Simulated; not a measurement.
# O6Zn, r2SCAN: a self-consistent calculation at fixed positions

Program: an electronic-structure code (development build), plane waves with its own PAW datasets. The system is an isolated atom, molecule or cluster in a periodic box.

## Input

Lengths are in Å, energies in eV and positions fractional. Keys for the starting density, mixing and convergence are left out.

```yaml
crystal:
  lattice:
    - [11.339901, 0.0, 0.0]
    - [0.0, 11.076707, 0.0]
    - [0.0, 0.0, 11.112725]
  atoms:
    - { symbol: O, position: [0.503730452, 0.634203387, 0.357533117] }
    - { symbol: O, position: [0.565836586, 0.641304313, 0.582172858] }
    - { symbol: O, position: [0.350370527, 0.612330407, 0.446948329] }
    - { symbol: O, position: [0.649629473, 0.509024488, 0.568457359] }
    - { symbol: Zn, position: [0.473476903, 0.481589278, 0.482509939] }
    - { symbol: O, position: [0.356933171, 0.469371786, 0.642466883] }
    - { symbol: O, position: [0.564963224, 0.358695687, 0.386170915] }
kpoints:
  mp_grid: { grid: [1, 1, 1], shift: [0.0, 0.0, 0.0] }
magnetization:
  spin_polarized: false
scf:
  occupations: { method: fermi_dirac }
  lower_state_search: "off"
hamiltonian:
  pseudopotentials: { kind: paw }
  xc: r2scan
basis:
  ecutwfc: 500
```

## Result

- Free energy: -6707.1784 eV per cell, -958.1683 eV per atom (its zero depends on the PAW datasets)
- Energy extrapolated to zero smearing: -6706.7996 eV per cell
- Valence electrons: 48
- k-points at the start of the run: 1
- Spin: not polarised

Electrons near each atom are the smooth valence density's integral over a sphere (radii in Å: O 0.95, Zn 1.40). The spheres may overlap, only waves up to 11 Å⁻¹ are summed, and the values aren't ionic charges.

| Atom | Electrons |
|---|---|
| O 1 | 5.12 |
| O 2 | 5.14 |
| O 3 | 5.17 |
| O 4 | 5.17 |
| Zn 5 | 11.18 |
| O 6 | 5.15 |
| O 7 | 5.21 |

Long-wave Fourier components of the smooth valence density, as its integral over the cell times exp(-iG·r), in electrons:

| h k l | d, Å | Re | Im |
|---|---|---|---|
| 1 0 0 | 11.340 | -38.5 | -1.67 |
| 0 0 1 | 11.113 | -39.0 | -1.69 |
| 0 1 0 | 11.077 | -38.7 | 6.07 |
| 1 0 1 | 7.937 | 31.7 | 4.45 |
| 1 0 -1 | 7.937 | 30.9 | -2.49 |
| 1 1 0 | 7.924 | 32.3 | -2.50 |
| 1 -1 0 | 7.924 | 29.0 | 6.85 |
| 0 1 1 | 7.845 | 31.8 | -5.63 |
| 0 1 -1 | 7.845 | 31.9 | -4.42 |
| 1 1 1 | 6.452 | -27.1 | -2.68 |
| 1 1 -1 | 6.452 | -26.8 | 7.35 |
| 1 -1 1 | 6.452 | -24.6 | -2.55 |
| 1 -1 -1 | 6.452 | -23.0 | -7.14 |
| 2 0 0 | 5.670 | 18.1 | 0.49 |

This state isn't known to be the ground state.
